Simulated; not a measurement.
# BiEr, r2SCAN: a self-consistent calculation at fixed positions

Program: an electronic-structure code (development build), plane waves with its own PAW datasets. The cell matches entry 1539423 of the Crystallography Open Database, at 1.048 times its volume per atom.

## Input

Lengths are in Å, energies in eV and positions fractional. Keys for the starting density, mixing and convergence are left out.

```yaml
crystal:
  lattice:
    - [0.0, 3.141392, 3.141392]
    - [3.141392, 0.0, 3.141392]
    - [3.141392, 3.141392, 0.0]
  atoms:
    - { symbol: Bi, position: [0.0, 0.0, 0.0] }
    - { symbol: Er, position: [0.5, 0.5, 0.5] }
kpoints:
  mp_grid: { grid: [5, 5, 5], shift: [0.0, 0.0, 0.0] }
magnetization:
  spin_polarized: false
scf:
  occupations: { method: fermi_dirac }
  lower_state_search: "off"
hamiltonian:
  pseudopotentials: { kind: paw }
  xc: r2scan
basis:
  ecutwfc: 500
```

## Result

- Free energy: -24509.5482 eV per cell, -12254.7741 eV per atom (its zero depends on the PAW datasets)
- Energy extrapolated to zero smearing: -24509.3486 eV per cell
- Valence electrons: 37
- k-points at the start of the run: 10
- Spin: not polarised

Electrons near each atom are the smooth valence density's integral over a sphere (radii in Å: Bi 1.40, Er 1.40). The spheres may overlap, only waves up to 11 Å⁻¹ are summed, and the values aren't ionic charges.

| Atom | Electrons |
|---|---|
| Bi 1 | 13.09 |
| Er 2 | 19.93 |

Long-wave Fourier components of the smooth valence density, as its integral over the cell times exp(-iG·r), in electrons:

| h k l | d, Å | Re | Im |
|---|---|---|---|
| 0 0 1 | 3.627 | -6.60 | 0.00 |
| 0 1 0 | 3.627 | -6.60 | 0.00 |
| 1 0 0 | 3.627 | -6.60 | 0.00 |
| 1 1 1 | 3.627 | -6.60 | 0.00 |
| 0 1 1 | 3.141 | 23.2 | 0.00 |
| 1 0 1 | 3.141 | 23.2 | 0.00 |
| 1 1 0 | 3.141 | 23.2 | 0.00 |
| 0 1 -1 | 2.221 | 16.7 | 0.00 |
| 1 0 -1 | 2.221 | 16.7 | 0.00 |
| 1 1 2 | 2.221 | 16.7 | 0.00 |
| 1 -1 0 | 2.221 | 16.7 | 0.00 |
| 1 2 1 | 2.221 | 16.7 | 0.00 |
| 2 1 1 | 2.221 | 16.7 | 0.00 |
| 0 1 2 | 1.894 | -5.83 | 0.00 |

A later search on this cell and these settings reached a state 43 meV per atom lower, so the state above isn't the ground state.
